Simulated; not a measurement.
# Si2Ni2Np, PBE: a self-consistent calculation at fixed positions

Program: an electronic-structure code (development build), plane waves with its own PAW datasets. The cell is a known structure type with other elements put in, at an estimated volume. It was generated, and needn't be a real material.

## Input

Lengths are in Å, energies in eV and positions fractional. Keys for the starting density, mixing and convergence are left out.

```yaml
crystal:
  lattice:
    - [0.0, 4.083622, 0.0]
    - [4.083622, 0.0, 0.0]
    - [2.041811, 2.041811, -4.712061]
  atoms:
    - { symbol: Si, position: [0.378, 0.378, 0.244] }
    - { symbol: Si, position: [0.622, 0.622, 0.756] }
    - { symbol: Ni, position: [0.75, 0.25, 0.5] }
    - { symbol: Ni, position: [0.25, 0.75, 0.5] }
    - { symbol: Np, position: [0.0, 0.0, 0.0] }
kpoints:
  mp_grid: { grid: [5, 5, 4], shift: [0.0, 0.0, 0.0] }
magnetization:
  spin_polarized: false
scf:
  occupations: { method: fermi_dirac }
  lower_state_search: "off"
hamiltonian:
  pseudopotentials: { kind: paw }
  xc: pbe
basis:
  ecutwfc: 420
```

## Result

- Free energy: -27517.6838 eV per cell, -5503.5368 eV per atom (its zero depends on the PAW datasets)
- Energy extrapolated to zero smearing: -27517.4505 eV per cell
- Valence electrons: 59
- k-points at the start of the run: 33
- Spin: not polarised

Electrons near each atom are the smooth valence density's integral over a sphere (radii in Å: Si 1.40, Ni 1.38, Np 1.40). The spheres may overlap, only waves up to 11 Å⁻¹ are summed, and the values aren't ionic charges.

| Atom | Electrons |
|---|---|
| Si 1 | 3.66 |
| Si 2 | 3.66 |
| Ni 3 | 17.86 |
| Ni 4 | 17.86 |
| Np 5 | 11.99 |

Long-wave Fourier components of the smooth valence density, as the integral over the cell of the density times exp(-iG·r), in electrons:

| h k l | d, Å | Re | Im |
|---|---|---|---|
| 0 0 1 | 4.712 | -21.3 | 0.00 |
| 0 1 0 | 3.747 | 5.89 | 0.00 |
| 0 1 1 | 3.747 | 5.89 | 0.00 |
| 1 0 0 | 3.747 | 5.89 | 0.00 |
| 1 0 1 | 3.747 | 5.89 | 0.00 |
| 1 1 1 | 2.888 | -18.8 | 0.00 |
| 1 -1 0 | 2.888 | -18.8 | 0.00 |
| 0 1 2 | 2.490 | 5.39 | 0.00 |
| 0 1 -1 | 2.490 | 5.39 | 0.00 |
| 1 0 2 | 2.490 | 5.39 | 0.00 |
| 1 0 -1 | 2.490 | 5.39 | 0.00 |
| 1 1 0 | 2.462 | 29.0 | 0.00 |
| 1 1 2 | 2.462 | 29.0 | 0.00 |
| 1 -1 1 | 2.462 | 29.0 | 0.00 |

This state isn't known to be the ground state. Spin polarisation was switched off, and a magnetic state may lie much lower.
